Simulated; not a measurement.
# Pd5ZnSeIr2B2Ba, PBE: a self-consistent calculation at fixed positions

Program: an electronic-structure code (development build), plane waves with its own PAW datasets. The cell is a stack of two films. It was generated, and needn't be a real material.

## Input

Lengths are in Å, energies in eV and positions fractional. Keys for the starting density, mixing and convergence are left out.

```yaml
crystal:
  lattice:
    - [3.91508, -0.017164, 0.001125]
    - [0.017164, -3.911972, -0.045238]
    - [0.003783, 0.152175, 13.346302]
  atoms:
    - { symbol: Pd, position: [0.208707, 0.017398, 0.057018] }
    - { symbol: Pd, position: [0.717293, 0.513927, 0.060756] }
    - { symbol: Pd, position: [0.214437, 0.011773, 0.348329] }
    - { symbol: Pd, position: [0.705182, 0.49105, 0.348199] }
    - { symbol: Pd, position: [0.203541, 0.511138, 0.202069] }
    - { symbol: Zn, position: [0.711172, 0.02425, 0.202118] }
    - { symbol: Se, position: [0.212908, 0.494598, 0.463024] }
    - { symbol: Ir, position: [0.754054, 0.321219, 0.907348] }
    - { symbol: Ir, position: [0.252092, 0.827829, 0.905771] }
    - { symbol: B, position: [0.723555, 0.818741, 0.796809] }
    - { symbol: B, position: [0.742645, 0.822529, 0.580468] }
    - { symbol: Ba, position: [0.248105, 0.318356, 0.695222] }
kpoints:
  mp_grid: { grid: [5, 5, 2], shift: [0.0, 0.5, 0.5] }
magnetization:
  spin_polarized: false
scf:
  occupations: { method: fermi_dirac }
  lower_state_search: "off"
hamiltonian:
  pseudopotentials: { kind: paw }
  xc: pbe
basis:
  ecutwfc: 420
```

## Result

- Free energy: -73778.6458 eV per cell, -6148.2205 eV per atom (its zero depends on the PAW datasets)
- Energy extrapolated to zero smearing: -73778.4477 eV per cell
- Valence electrons: 168
- k-points at the start of the run: 25
- Spin: not polarised

Electrons near each atom are the smooth valence density's integral over a sphere (radii in Å: Pd 1.40, Zn 1.40, Se 1.40, Ir 1.40, B 1.15, Ba 1.40). The spheres may overlap, only waves up to 11 Å⁻¹ are summed, and the values aren't ionic charges.

| Atom | Electrons |
|---|---|
| Pd 1 | 17.77 |
| Pd 2 | 17.73 |
| Pd 3 | 17.44 |
| Pd 4 | 17.45 |
| Pd 5 | 17.37 |
| Zn 6 | 11.37 |
| Se 7 | 15.16 |
| Ir 8 | 16.17 |
| Ir 9 | 16.22 |
| B 10 | 2.47 |
| B 11 | 2.08 |
| Ba 12 | 7.45 |

Long-wave Fourier components of the smooth valence density, as its integral over the cell times exp(-iG·r), in electrons:

| h k l | d, Å | Re | Im |
|---|---|---|---|
| 0 0 1 | 13.344 | 28.5 | -41.7 |
| 0 0 2 | 6.672 | 8.69 | 22.1 |
| 0 0 3 | 4.448 | 9.87 | -3.97 |
| 1 0 0 | 3.915 | 4.28 | -17.6 |
| 0 1 0 | 3.911 | -16.9 | -4.63 |
| 0 1 -1 | 3.777 | 11.4 | -5.23 |
| 1 0 1 | 3.757 | -5.05 | 9.32 |
| 1 0 -1 | 3.756 | 2.96 | 13.2 |
| 0 1 1 | 3.730 | 11.0 | 7.94 |
| 0 1 -2 | 3.408 | -5.04 | 3.76 |
| 1 0 2 | 3.378 | 3.85 | -5.27 |
| 1 0 -2 | 3.376 | 0.54 | -3.93 |
| 0 1 2 | 3.341 | -6.19 | 1.20 |
| 0 0 4 | 3.336 | -17.3 | 5.31 |

This state isn't known to be the ground state.
